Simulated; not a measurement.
# Nb4Ni4Ge4, a composed functional: a self-consistent calculation at fixed positions

Program: an electronic-structure code (development build), plane waves with its own PAW datasets. The cell is strained, with displaced atoms. It was generated, and needn't be a real material.

## Input

Lengths are in Å, energies in eV and positions fractional. Keys for the starting density, mixing and convergence are left out.

```yaml
crystal:
  lattice:
    - [6.325485, -0.108232, -0.103628]
    - [-0.064629, 3.838636, -0.07158]
    - [-0.118507, -0.137083, 7.374628]
  atoms:
    - { symbol: Nb, position: [0.030679, 0.25764, 0.632557] }
    - { symbol: Nb, position: [0.486611, 0.7089, 0.191495] }
    - { symbol: Nb, position: [0.50956, 0.232782, 0.848289] }
    - { symbol: Nb, position: [0.958825, 0.782801, 0.344206] }
    - { symbol: Ni, position: [0.177198, 0.335218, 0.122206] }
    - { symbol: Ni, position: [0.358227, 0.710625, 0.567388] }
    - { symbol: Ni, position: [0.642988, 0.285148, 0.398279] }
    - { symbol: Ni, position: [0.801749, 0.766784, 0.916337] }
    - { symbol: Ge, position: [0.293188, 0.226584, 0.395783] }
    - { symbol: Ge, position: [0.207253, 0.814459, 0.878607] }
    - { symbol: Ge, position: [0.763235, 0.229408, 0.072369] }
    - { symbol: Ge, position: [0.73741, 0.743756, 0.671855] }
kpoints:
  mp_grid: { grid: [3, 5, 3], shift: [0.0, 0.0, 0.5] }
magnetization:
  spin_polarized: false
scf:
  occupations: { method: gaussian, width: 0.0312 }
  lower_state_search: "off"
hamiltonian:
  pseudopotentials: { kind: paw }
  xc: { exchange: slater, correlation: lyp }
basis:
  ecutwfc: 420
```

## Result

- Free energy: -57275.3087 eV per cell, -4772.9424 eV per atom (its zero depends on the PAW datasets)
- Energy extrapolated to zero smearing: -57275.3075 eV per cell
- Valence electrons: 180
- k-points at the start of the run: 23
- Spin: not polarised

Electrons near each atom are the smooth valence density's integral over a sphere (radii in Å: Nb 1.40, Ni 1.38, Ge 1.40). The spheres may overlap, only waves up to 11 Å⁻¹ are summed, and the values aren't ionic charges.

| Atom | Electrons |
|---|---|
| Nb 1 | 11.43 |
| Nb 2 | 11.38 |
| Nb 3 | 11.53 |
| Nb 4 | 11.23 |
| Ni 5 | 17.96 |
| Ni 6 | 17.98 |
| Ni 7 | 17.97 |
| Ni 8 | 18.85 |
| Ge 9 | 13.89 |
| Ge 10 | 13.23 |
| Ge 11 | 13.79 |
| Ge 12 | 14.22 |

Long-wave Fourier components of the smooth valence density, as the integral over the cell of the density times exp(-iG·r), in electrons:

| h k l | d, Å | Re | Im |
|---|---|---|---|
| 0 0 1 | 7.368 | -0.96 | -2.04 |
| 1 0 0 | 6.320 | -8.74 | 2.20 |
| 1 0 -1 | 4.878 | 18.7 | 7.21 |
| 1 0 1 | 4.720 | 4.65 | 12.5 |
| 0 1 0 | 3.835 | -6.08 | 0.73 |
| 0 0 2 | 3.684 | 13.3 | 6.59 |
| 0 1 -1 | 3.456 | 35.5 | -6.16 |
| 0 1 1 | 3.350 | -27.3 | 10.3 |
| 1 -1 0 | 3.330 | 10.4 | 1.87 |
| 1 0 -2 | 3.230 | 10.6 | 6.16 |
| 1 1 0 | 3.229 | -1.41 | 7.06 |
| 2 0 0 | 3.160 | -35.6 | -1.29 |
| 1 0 2 | 3.137 | -12.7 | -7.03 |
| 1 -1 1 | 3.053 | 5.56 | 3.41 |

This state isn't known to be the ground state. Spin polarisation was switched off, and a magnetic state may lie much lower.
